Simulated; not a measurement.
# Ni2SrSb2, PBEsol: a self-consistent calculation at fixed positions

Program: an electronic-structure code (development build), plane waves with its own PAW datasets. The cell matches entry 1538260 of the Crystallography Open Database, at 0.975 times its volume per atom.

## Input

Lengths are in Å, energies in eV and positions fractional. Keys for the starting density, mixing and convergence are left out.

```yaml
crystal:
  lattice:
    - [0.0, 4.38299, 0.0]
    - [4.38299, 0.0, 0.0]
    - [2.191495, 2.191495, -5.294791]
  atoms:
    - { symbol: Ni, position: [0.75, 0.25, 0.5] }
    - { symbol: Ni, position: [0.25, 0.75, 0.5] }
    - { symbol: Sr, position: [0.0, 0.0, 0.0] }
    - { symbol: Sb, position: [0.375, 0.375, 0.25] }
    - { symbol: Sb, position: [0.625, 0.625, 0.75] }
kpoints:
  mp_grid: { grid: [5, 5, 4], shift: [0.0, 0.0, 0.0] }
magnetization:
  spin_polarized: false
scf:
  occupations: { method: fermi_dirac }
  lower_state_search: "off"
hamiltonian:
  pseudopotentials: { kind: paw }
  xc: pbesol
basis:
  ecutwfc: 420
```

## Result

- Free energy: -27920.7268 eV per cell, -5584.1454 eV per atom (its zero depends on the PAW datasets)
- Energy extrapolated to zero smearing: -27920.6789 eV per cell
- Valence electrons: 76
- k-points at the start of the run: 33
- Spin: not polarised

Electrons near each atom are the smooth valence density's integral over a sphere (radii in Å: Ni 1.38, Sr 1.40, Sb 1.40). The spheres may overlap, only waves up to 11 Å⁻¹ are summed, and the values aren't ionic charges.

| Atom | Electrons |
|---|---|
| Ni 1 | 17.68 |
| Ni 2 | 17.68 |
| Sr 3 | 8.06 |
| Sb 4 | 13.39 |
| Sb 5 | 13.39 |

Long-wave Fourier components of the smooth valence density, as the integral over the cell of the density times exp(-iG·r), in electrons:

| h k l | d, Å | Re | Im |
|---|---|---|---|
| 0 0 1 | 5.295 | -25.3 | 0.00 |
| 0 1 0 | 4.050 | -9.22 | 0.00 |
| 0 1 1 | 4.050 | -9.22 | 0.00 |
| 1 0 0 | 4.050 | -9.22 | 0.00 |
| 1 0 1 | 4.050 | -9.22 | 0.00 |
| 1 1 1 | 3.099 | -4.73 | 0.00 |
| 1 -1 0 | 3.099 | -4.73 | 0.00 |
| 0 1 2 | 2.749 | 15.7 | 0.00 |
| 0 1 -1 | 2.749 | 15.7 | 0.00 |
| 1 0 2 | 2.749 | 15.7 | 0.00 |
| 1 0 -1 | 2.749 | 15.7 | 0.00 |
| 1 1 0 | 2.675 | 29.6 | 0.00 |
| 1 1 2 | 2.675 | 29.6 | 0.00 |
| 1 -1 1 | 2.675 | 29.6 | 0.00 |

This state isn't known to be the ground state. Spin polarisation was switched off, and a magnetic state may lie much lower.
